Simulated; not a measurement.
# VO2Li, r2SCAN: a self-consistent calculation at fixed positions

Program: an electronic-structure code (development build), plane waves with its own PAW datasets. The cell matches entry 1529719 of the Crystallography Open Database, at 0.984 times its volume per atom.

## Input

Lengths are in Å, energies in eV and positions fractional. Keys for the starting density, mixing and convergence are left out.

```yaml
crystal:
  lattice:
    - [2.822321, 0.0, 0.0]
    - [-1.411161, 2.444208, 0.0]
    - [-1.411161, 0.814736, 4.898472]
  atoms:
    - { symbol: V, position: [0.5, 0.5, 0.5] }
    - { symbol: O, position: [0.2418, 0.7582, 0.7254] }
    - { symbol: O, position: [0.7582, 0.2418, 0.2746] }
    - { symbol: Li, position: [0.0, 0.0, 0.0] }
kpoints:
  mp_grid: { grid: [7, 7, 4], shift: [0.5, 0.5, 0.5] }
magnetization:
  spin_polarized: false
scf:
  occupations: { method: fermi_dirac }
  lower_state_search: "off"
hamiltonian:
  pseudopotentials: { kind: paw }
  xc: r2scan
basis:
  ecutwfc: 500
```

## Result

- Free energy: -4263.7811 eV per cell, -1065.9453 eV per atom (its zero depends on the PAW datasets)
- Energy extrapolated to zero smearing: -4263.7461 eV per cell
- Valence electrons: 28
- k-points at the start of the run: 56
- Spin: not polarised

Electrons near each atom are the smooth valence density's integral over a sphere (radii in Å: V 1.40, O 0.95, Li 1.40). The spheres may overlap, only waves up to 11 Å⁻¹ are summed, and the values aren't ionic charges.

| Atom | Electrons |
|---|---|
| V 1 | 13.37 |
| O 2 | 5.84 |
| O 3 | 5.84 |
| Li 4 | 3.39 |

Long-wave Fourier components of the smooth valence density, as its integral over the cell times exp(-iG·r), in electrons:

| h k l | d, Å | Re | Im |
|---|---|---|---|
| 0 0 1 | 4.899 | -9.94 | 0.00 |
| 0 0 2 | 2.449 | 1.34 | 0.00 |
| 0 1 0 | 2.411 | -4.91 | 0.00 |
| 1 0 0 | 2.411 | -4.91 | 0.00 |
| 1 -1 -1 | 2.411 | -4.91 | 0.00 |
| 0 1 1 | 2.319 | 1.06 | 0.00 |
| 1 0 -1 | 2.319 | 1.06 | 0.00 |
| 1 -1 0 | 2.319 | 1.06 | 0.00 |
| 1 0 1 | 2.035 | 13.5 | 0.00 |
| 0 1 -1 | 2.035 | 13.5 | 0.00 |
| 1 -1 -2 | 2.035 | 13.5 | 0.00 |
| 0 1 2 | 1.879 | -2.45 | 0.00 |
| 1 0 -2 | 1.879 | -2.45 | 0.00 |
| 1 -1 1 | 1.879 | -2.45 | 0.00 |

This state isn't known to be the ground state.
